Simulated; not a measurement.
# Ir2S2Tl, a composed functional: a self-consistent calculation at fixed positions

Program: an electronic-structure code (development build), plane waves with its own PAW datasets. The cell is a known structure type with other elements put in, at an estimated volume. It was generated, and needn't be a real material.

## Input

Lengths are in Å, energies in eV and positions fractional. Keys for the starting density, mixing and convergence are left out.

```yaml
crystal:
  lattice:
    - [0.0, 3.92927591, 0.0]
    - [3.92927591, 0.0, 0.0]
    - [1.96463846, 1.96463846, -6.61614702]
  atoms:
    - { symbol: Ir, position: [0.75, 0.25, 0.5], spin: 1.0 }
    - { symbol: Ir, position: [0.25, 0.75, 0.5], spin: 1.0 }
    - { symbol: S, position: [0.36, 0.36, 0.28] }
    - { symbol: S, position: [0.64, 0.64, 0.72] }
    - { symbol: Tl, position: [0.0, 0.0, 0.0] }
kpoints:
  mp_grid: { grid: [3, 3, 2], shift: [0, 0, 0] }
magnetization:
  spin_polarized: true
scf:
  occupations: { method: gaussian, width: 0.0614 }
hamiltonian:
  pseudopotentials: { kind: paw }
  xc:
    exchange: hjs_pbesol
    correlation: pbesol
    exx: { coeff: 0.158, omega: 0.177 }
basis:
  ecutwfc: 420
```

## Result

The hybrid ran on the mesh above. Its free energy and density were then corrected to a 5×5×3 mesh, by adding the change that a PBEsol run showed between the two meshes.

- Free energy: -36742.6321 eV per cell, -7348.5264 eV per atom (its zero depends on the PAW datasets)
- Valence electrons: 59
- k-points at the start of the run: 8
- Spin: collinear, with every site's spin moment under 0.01 μB

Electrons near each atom are the smooth valence density's integral over a sphere (radii in Å: Ir 1.40, S 1.32, Tl 1.40). The spheres may overlap, only waves up to 11 Å⁻¹ are summed, and the values aren't ionic charges.

| Atom | Electrons |
|---|---|
| Ir 1 | 16.06 |
| Ir 2 | 16.06 |
| S 3 | 5.43 |
| S 4 | 5.43 |
| Tl 5 | 11.13 |

Long-wave Fourier components of the smooth valence density, as its integral over the cell times exp(-iG·r), in electrons:

| h k l | d, Å | Re | Im |
|---|---|---|---|
| 0 0 1 | 6.616 | -20.9 | 0.00 |
| 0 1 0 | 3.767 | 4.02 | 0.00 |
| 1 0 0 | 3.767 | 4.02 | 0.00 |
| 0 1 1 | 3.767 | 4.02 | 0.00 |
| 1 0 1 | 3.767 | 4.02 | 0.00 |
| 0 0 2 | 3.308 | 23.7 | 0.00 |
| 0 1 2 | 2.934 | 10.9 | 0.00 |
| 0 1 -1 | 2.934 | 10.9 | 0.00 |
| 1 0 2 | 2.934 | 10.9 | 0.00 |
| 1 0 -1 | 2.934 | 10.9 | 0.00 |
| 1 1 1 | 2.778 | -7.58 | 0.00 |
| 1 -1 0 | 2.778 | -7.56 | 0.00 |
| 1 1 0 | 2.562 | 21.7 | 0.00 |
| 1 1 2 | 2.562 | 21.7 | 0.00 |

This state isn't known to be the ground state.
